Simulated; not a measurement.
# Sn2Cu2MnPtZr, revPBE: a self-consistent calculation at fixed positions

Program: an electronic-structure code (development build), plane waves with its own PAW datasets. The cell is a stack of two films. It was generated, and needn't be a real material.

## Input

Lengths are in Å, energies in eV and positions fractional. Keys for the starting density, mixing and convergence are left out.

```yaml
crystal:
  lattice:
    - [4.409618, -0.06545, -0.022824]
    - [2.261491, -3.874097, 0.107214]
    - [-0.04254, -0.255304, 8.134243]
  atoms:
    - { symbol: Sn, position: [0.535774, 0.711404, 0.158967] }
    - { symbol: Cu, position: [0.921245, 0.020126, 0.27601] }
    - { symbol: Cu, position: [0.196224, 0.356165, 0.040888] }
    - { symbol: Mn, position: [0.229718, 0.361006, 0.363071] }
    - { symbol: Pt, position: [0.556837, 0.304341, 0.83803] }
    - { symbol: Sn, position: [0.854653, 0.648312, 0.605151] }
    - { symbol: Zr, position: [0.249436, 0.958093, 0.74845] }
kpoints:
  mp_grid: { grid: [5, 5, 3], shift: [0.5, 0.0, 0.0] }
magnetization:
  spin_polarized: false
scf:
  occupations: { method: fermi_dirac, width: 0.103 }
  lower_state_search: "off"
hamiltonian:
  pseudopotentials: { kind: paw }
  xc: revpbe
basis:
  ecutwfc: 420
```

## Result

- Free energy: -45939.3319 eV per cell, -6562.7617 eV per atom (its zero depends on the PAW datasets)
- Energy extrapolated to zero smearing: -45939.1671 eV per cell
- Valence electrons: 111
- k-points at the start of the run: 38
- Spin: not polarised

Electrons near each atom are the smooth valence density's integral over a sphere (radii in Å: Sn 1.40, Cu 1.40, Mn 1.40, Pt 1.40, Zr 1.40). The spheres may overlap, only waves up to 11 Å⁻¹ are summed, and the values aren't ionic charges.

| Atom | Electrons |
|---|---|
| Sn 1 | 12.27 |
| Cu 2 | 18.48 |
| Cu 3 | 18.79 |
| Mn 4 | 14.27 |
| Pt 5 | 17.20 |
| Sn 6 | 12.48 |
| Zr 7 | 10.26 |

Long-wave Fourier components of the smooth valence density, as its integral over the cell times exp(-iG·r), in electrons:

| h k l | d, Å | Re | Im |
|---|---|---|---|
| 0 0 1 | 8.122 | 10.9 | -11.3 |
| 0 0 2 | 4.061 | -18.7 | 2.14 |
| 1 1 0 | 3.872 | -9.45 | 10.5 |
| 0 1 0 | 3.834 | -6.96 | -16.7 |
| 1 0 0 | 3.773 | 5.12 | -12.2 |
| 0 1 1 | 3.554 | -6.62 | -18.6 |
| 1 1 1 | 3.525 | 3.45 | -0.63 |
| 1 0 -1 | 3.476 | -9.02 | 4.46 |
| 1 1 -1 | 3.467 | -1.10 | 0.52 |
| 0 1 -1 | 3.387 | -5.44 | -7.14 |
| 1 0 1 | 3.370 | -17.6 | -24.8 |
| 0 1 2 | 2.879 | 0.20 | -0.13 |
| 1 1 2 | 2.833 | -48.0 | 19.1 |
| 1 0 -2 | 2.822 | -4.55 | -8.58 |

This state isn't known to be the ground state.
